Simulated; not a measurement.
# Pd2Sc2O8, a composed functional: a self-consistent calculation at fixed positions

Program: an electronic-structure code (development build), plane waves with its own PAW datasets. The cell is a known structure type with other elements put in, at an estimated volume. It was generated, and needn't be a real material.

## Input

Lengths are in Å, energies in eV and positions fractional. Keys for the starting density, mixing and convergence are left out.

```yaml
crystal:
  lattice:
    - [-3.37812122, 3.37812122, 3.05728267]
    - [3.37812122, -3.37812122, 3.05728267]
    - [3.37812122, 3.37812122, -3.05728267]
  atoms:
    - { symbol: Pd, position: [0.375, 0.625, 0.75] }
    - { symbol: Pd, position: [0.625, 0.375, 0.25] }
    - { symbol: Sc, position: [0.875, 0.125, 0.75] }
    - { symbol: Sc, position: [0.125, 0.875, 0.25] }
    - { symbol: O, position: [0.2613, 0.1955, 0.0658] }
    - { symbol: O, position: [0.1955, 0.6297, 0.9342] }
    - { symbol: O, position: [0.6297, 0.1955, 0.4342] }
    - { symbol: O, position: [0.1955, 0.2613, 0.5658] }
    - { symbol: O, position: [0.7387, 0.8045, 0.9342] }
    - { symbol: O, position: [0.8045, 0.7387, 0.4342] }
    - { symbol: O, position: [0.3703, 0.8045, 0.5658] }
    - { symbol: O, position: [0.8045, 0.3703, 0.0658] }
kpoints:
  mp_grid: { grid: [4, 4, 4], shift: [0.0, 0.0, 0.0] }
magnetization:
  spin_polarized: false
scf:
  occupations: { method: fermi_dirac }
  lower_state_search: "off"
hamiltonian:
  pseudopotentials: { kind: paw }
  xc: { exchange: { rpw86: 0.32, b88: 0.68 }, correlation: lda }
basis:
  ecutwfc: 420
```

## Result

- Free energy: -23048.0249 eV per cell, -1920.6687 eV per atom (its zero depends on the PAW datasets)
- Energy extrapolated to zero smearing: -23047.9633 eV per cell
- Valence electrons: 106
- k-points at the start of the run: 13
- Spin: not polarised

Electrons near each atom are the smooth valence density's integral over a sphere (radii in Å: Pd 1.40, Sc 1.40, O 0.95). The spheres may overlap, only waves up to 11 Å⁻¹ are summed, and the values aren't ionic charges.

| Atom | Electrons |
|---|---|
| Pd 1 | 20.36 |
| Pd 2 | 20.36 |
| Sc 3 | 9.66 |
| Sc 4 | 9.66 |
| O 5 | 5.91 |
| O 6 | 5.91 |
| O 7 | 5.91 |
| O 8 | 5.91 |
| O 9 | 5.91 |
| O 10 | 5.91 |
| O 11 | 5.91 |
| O 12 | 5.91 |

Long-wave Fourier components of the smooth valence density, as its integral over the cell times exp(-iG·r), in electrons:

| h k l | d, Å | Re | Im |
|---|---|---|---|
| 0 1 0 | 4.534 | -9.53 | 0.00 |
| 0 1 -1 | 4.534 | 9.53 | 0.00 |
| 1 0 0 | 4.534 | -9.53 | 0.00 |
| 1 0 -1 | 4.534 | -9.53 | 0.00 |
| 1 -1 -1 | 3.378 | 44.3 | 0.00 |
| 1 -1 1 | 3.378 | -44.3 | 0.00 |
| 0 1 1 | 2.709 | -16.8 | 0.00 |
| 0 1 -2 | 2.709 | 16.8 | 0.00 |
| 1 0 -2 | 2.709 | 16.8 | 0.00 |
| 1 -2 0 | 2.709 | 16.8 | 0.00 |
| 1 -2 1 | 2.709 | 16.8 | 0.00 |
| 2 -1 0 | 2.709 | 16.8 | 0.00 |
| 2 -1 -1 | 2.709 | -16.8 | 0.00 |
| 1 0 1 | 2.709 | 16.8 | 0.00 |

This state isn't known to be the ground state.
